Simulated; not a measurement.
# Tm2Ag4In, r2SCAN: a self-consistent calculation at fixed positions

Program: an electronic-structure code (development build), plane waves with its own PAW datasets. The cell is a crystal's, with a point defect. It was generated, and needn't be a real material.

## Input

Lengths are in Å, energies in eV and positions fractional. Keys for the starting density, mixing and convergence are left out.

```yaml
crystal:
  lattice:
    - [-6.853777, 3.539173, 3.343705]
    - [3.45842, -0.002842, 3.409611]
    - [3.415592, 3.476596, 0.039986]
  atoms:
    - { symbol: Tm, position: [0.006779, 0.009396, 0.014252] }
    - { symbol: Tm, position: [0.496092, 0.504177, 0.492053] }
    - { symbol: Ag, position: [0.126222, 0.344608, 0.405749] }
    - { symbol: Ag, position: [0.620216, 0.847093, 0.882843] }
    - { symbol: Ag, position: [0.366404, 0.148332, 0.108992] }
    - { symbol: Ag, position: [0.871163, 0.601584, 0.606245] }
    - { symbol: In, position: [0.249837, 0.760507, 0.757264] }
kpoints:
  mp_grid: { grid: [3, 5, 4], shift: [0.5, 0.5, 0.0] }
magnetization:
  spin_polarized: false
scf:
  occupations: { method: methfessel_paxton, width: 0.1182 }
hamiltonian:
  pseudopotentials: { kind: paw }
  xc: r2scan
basis:
  ecutwfc: 500
```

## Result

- Free energy: -61871.6511 eV per cell, -8838.8073 eV per atom (its zero depends on the PAW datasets)
- Energy extrapolated to zero smearing: -61871.6356 eV per cell
- Valence electrons: 135
- k-points at the start of the run: 31
- Spin: not polarised

Electrons near each atom are the smooth valence density's integral over a sphere (radii in Å: Tm 1.40, Ag 1.40, In 1.40). The spheres may overlap, only waves up to 11 Å⁻¹ are summed, and the values aren't ionic charges.

| Atom | Electrons |
|---|---|
| Tm 1 | 20.94 |
| Tm 2 | 20.92 |
| Ag 3 | 18.16 |
| Ag 4 | 18.07 |
| Ag 5 | 18.16 |
| Ag 6 | 18.05 |
| In 7 | 11.53 |

Long-wave Fourier components of the smooth valence density, as its integral over the cell times exp(-iG·r), in electrons:

| h k l | d, Å | Re | Im |
|---|---|---|---|
| 1 0 0 | 7.936 | -0.08 | -14.1 |
| 0 0 1 | 4.167 | -1.13 | 8.46 |
| 1 -1 -1 | 4.150 | 3.65 | 13.7 |
| 0 1 0 | 4.109 | -2.34 | 5.53 |
| 1 -1 0 | 3.989 | 33.0 | 0.54 |
| 0 1 1 | 3.985 | 28.0 | -0.78 |
| 2 0 0 | 3.968 | 24.9 | -0.74 |
| 1 0 -1 | 3.923 | 20.6 | -0.27 |
| 1 0 1 | 3.493 | -12.7 | -2.44 |
| 2 -1 -1 | 3.432 | -12.5 | 4.41 |
| 1 1 0 | 3.383 | -12.1 | -8.65 |
| 2 -1 0 | 3.191 | -2.81 | 1.66 |
| 1 1 1 | 3.168 | 4.43 | 5.40 |
| 2 0 -1 | 3.099 | -1.81 | 7.54 |

This state isn't known to be the ground state.
